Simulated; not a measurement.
# CeNi2Si2, a composed functional: a self-consistent calculation at fixed positions

Program: an electronic-structure code (development build), plane waves with its own PAW datasets. The cell is a known structure type with other elements put in, at an estimated volume. It was generated, and needn't be a real material.

## Input

Lengths are in Å, energies in eV and positions fractional. Keys for the starting density, mixing and convergence are left out.

```yaml
crystal:
  lattice:
    - [0.0, 4.12329, 0.0]
    - [4.12329, 0.0, 0.0]
    - [2.061645, 2.061645, -4.83121]
  atoms:
    - { symbol: Ce, position: [0.0, 0.0, 0.0] }
    - { symbol: Ni, position: [0.75, 0.25, 0.5] }
    - { symbol: Ni, position: [0.25, 0.75, 0.5] }
    - { symbol: Si, position: [0.375, 0.375, 0.25] }
    - { symbol: Si, position: [0.625, 0.625, 0.75] }
kpoints:
  mp_grid: { grid: [5, 5, 4], shift: [0.0, 0.0, 0.0] }
magnetization:
  spin_polarized: false
scf:
  occupations: { method: tetrahedron }
  lower_state_search: standard
hamiltonian:
  pseudopotentials: { kind: paw }
  xc: { exchange: r2scan, correlation: pbe }
basis:
  ecutwfc: 500
```

## Result

- Free energy: -19560.1420 eV per cell, -3912.0284 eV per atom (its zero depends on the PAW datasets)
- Valence electrons: 56
- k-points at the start of the run: 33
- Spin: not polarised

Electrons near each atom are the smooth valence density's integral over a sphere (radii in Å: Ce 1.40, Ni 1.38, Si 1.40). The spheres may overlap, only waves up to 11 Å⁻¹ are summed, and the values aren't ionic charges.

| Atom | Electrons |
|---|---|
| Ce 1 | 9.32 |
| Ni 2 | 17.80 |
| Ni 3 | 17.80 |
| Si 4 | 3.62 |
| Si 5 | 3.62 |

Long-wave Fourier components of the smooth valence density, as its integral over the cell times exp(-iG·r), in electrons:

| h k l | d, Å | Re | Im |
|---|---|---|---|
| 0 0 1 | 4.831 | -24.1 | 0.00 |
| 0 1 0 | 3.792 | 3.70 | 0.00 |
| 0 1 1 | 3.792 | 3.70 | 0.00 |
| 1 0 0 | 3.792 | 3.70 | 0.00 |
| 1 0 1 | 3.792 | 3.70 | 0.00 |
| 1 1 1 | 2.916 | -20.8 | 0.00 |
| 1 -1 0 | 2.916 | -20.8 | 0.00 |
| 0 1 2 | 2.538 | 3.97 | 0.00 |
| 0 1 -1 | 2.538 | 3.97 | 0.00 |
| 1 0 2 | 2.538 | 3.97 | 0.00 |
| 1 0 -1 | 2.538 | 3.97 | 0.00 |
| 1 1 0 | 2.496 | 27.7 | 0.00 |
| 1 1 2 | 2.496 | 27.7 | 0.00 |
| 1 -1 1 | 2.496 | 27.7 | 0.00 |

This state isn't known to be the ground state.
